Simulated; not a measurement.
# PbI2, a composed functional: a self-consistent calculation at fixed positions

Program: an electronic-structure code (development build), plane waves with its own PAW datasets. The cell matches entry 1010062 of the Crystallography Open Database, at 1.044 times its volume per atom.

## Input

Lengths are in Å, energies in eV and positions fractional. Keys for the starting density, mixing and convergence are left out.

```yaml
crystal:
  lattice:
    - [4.65558824, 0.0, 0.0]
    - [-2.32779412, 4.03186113, 0.0]
    - [0.0, 0.0, 6.87688197]
  atoms:
    - { symbol: Pb, position: [0.0, 0.0, 0.0] }
    - { symbol: I, position: [0.3333, 0.6667, 0.2] }
    - { symbol: I, position: [0.6667, 0.3333, 0.8] }
kpoints:
  mp_grid: { grid: [5, 5, 3], shift: [0.0, 0.0, 0.5] }
magnetization:
  spin_polarized: false
scf:
  occupations: { method: fermi_dirac, width: 0.0762 }
  lower_state_search: "off"
hamiltonian:
  pseudopotentials: { kind: paw }
  xc: { exchange: { rpw86: 0.88, pbe: 0.12 }, correlation: pbesol }
basis:
  ecutwfc: 420
```

## Result

- Free energy: -27136.6717 eV per cell, -9045.5572 eV per atom (its zero depends on the PAW datasets)
- Energy extrapolated to zero smearing: -27136.6717 eV per cell
- Valence electrons: 48
- k-points at the start of the run: 24
- Spin: not polarised

Electrons near each atom are the smooth valence density's integral over a sphere (radii in Å: Pb 1.40, I 1.40). The spheres may overlap, only waves up to 11 Å⁻¹ are summed, and the values aren't ionic charges.

| Atom | Electrons |
|---|---|
| Pb 1 | 12.00 |
| I 2 | 15.16 |
| I 3 | 15.16 |

Long-wave Fourier components of the smooth valence density, as its integral over the cell times exp(-iG·r), in electrons:

| h k l | d, Å | Re | Im |
|---|---|---|---|
| 0 0 1 | 6.877 | 21.4 | 0.00 |
| 1 0 0 | 4.032 | -3.02 | 0.00 |
| 0 1 0 | 4.032 | -3.02 | 0.00 |
| 1 -1 0 | 4.032 | -3.04 | 0.00 |
| 1 0 1 | 3.478 | -13.7 | 0.00 |
| 1 0 -1 | 3.478 | 23.8 | 0.00 |
| 0 1 1 | 3.478 | 23.8 | 0.00 |
| 0 1 -1 | 3.478 | -13.7 | 0.00 |
| 1 -1 1 | 3.478 | 23.7 | 0.00 |
| 1 -1 -1 | 3.478 | -13.7 | 0.00 |
| 0 0 2 | 3.438 | -9.65 | 0.00 |
| 0 1 2 | 2.616 | 22.7 | 0.00 |
| 0 1 -2 | 2.616 | 4.48 | 0.00 |
| 1 0 2 | 2.616 | 4.48 | 0.00 |

This state isn't known to be the ground state.
